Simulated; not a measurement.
# Hg6, a composed functional: a self-consistent calculation at fixed positions

Program: an electronic-structure code (development build), plane waves with its own PAW datasets. The cell matches entry 1538509 of the Crystallography Open Database, at 0.993 times its volume per atom.

## Input

Lengths are in Å, energies in eV and positions fractional. Keys for the starting density, mixing and convergence are left out.

```yaml
crystal:
  lattice:
    - [4.52957826, 0.0, 0.0]
    - [-2.26478913, 3.9227345, 0.0]
    - [0.0, 0.0, 7.72223254]
  atoms:
    - { symbol: Hg, position: [0.0, 0.0, 0.25] }
    - { symbol: Hg, position: [0.0, 0.0, 0.75] }
    - { symbol: Hg, position: [0.6667, 0.3333, 0.0] }
    - { symbol: Hg, position: [0.3333, 0.6667, 0.25] }
    - { symbol: Hg, position: [0.3334, 0.6667, 0.75] }
    - { symbol: Hg, position: [0.6667, 0.3333, 0.5] }
kpoints:
  mp_grid: { grid: [5, 5, 3], shift: [0.0, 0.0, 0.0] }
magnetization:
  spin_polarized: false
scf:
  occupations: { method: fermi_dirac }
  lower_state_search: "off"
hamiltonian:
  pseudopotentials: { kind: paw }
  xc:
    exchange: { pbe: { weight: 1.0, kappa: 0.807, mu: 0.1922 } }
    correlation: pbe
basis:
  ecutwfc: 420
```

## Result

- Free energy: -82610.2293 eV per cell, -13768.3715 eV per atom (its zero depends on the PAW datasets)
- Energy extrapolated to zero smearing: -82610.1777 eV per cell
- Valence electrons: 120
- k-points at the start of the run: 26
- Spin: not polarised

Electrons near each atom are the smooth valence density's integral over a sphere (radii in Å: Hg 1.40). The spheres may overlap, only waves up to 11 Å⁻¹ are summed, and the values aren't ionic charges.

| Atom | Electrons |
|---|---|
| Hg 1 | 18.74 |
| Hg 2 | 18.74 |
| Hg 3 | 18.52 |
| Hg 4 | 18.74 |
| Hg 5 | 18.74 |
| Hg 6 | 18.52 |

Long-wave Fourier components of the smooth valence density, as its integral over the cell times exp(-iG·r), in electrons:

| h k l | d, Å | Re | Im |
|---|---|---|---|
| 0 1 0 | 3.923 | -0.02 | -0.05 |
| 1 0 0 | 3.923 | -0.03 | 0.06 |
| 1 -1 0 | 3.923 | -0.05 | -0.05 |
| 0 0 2 | 3.861 | -29.6 | 0.00 |
| 0 1 2 | 2.752 | -23.1 | -40.0 |
| 0 1 -2 | 2.752 | -23.1 | -40.0 |
| 1 0 2 | 2.752 | -23.1 | 40.0 |
| 1 0 -2 | 2.752 | -23.1 | 40.0 |
| 1 -1 2 | 2.752 | -23.1 | -40.0 |
| 1 -1 -2 | 2.752 | -23.1 | -40.0 |
| 1 1 0 | 2.265 | 55.6 | -0.01 |
| 1 -2 0 | 2.265 | 55.6 | 0.00 |
| 2 -1 0 | 2.265 | 55.6 | -0.01 |
| 0 2 0 | 1.961 | -0.06 | 0.09 |

This state isn't known to be the ground state.
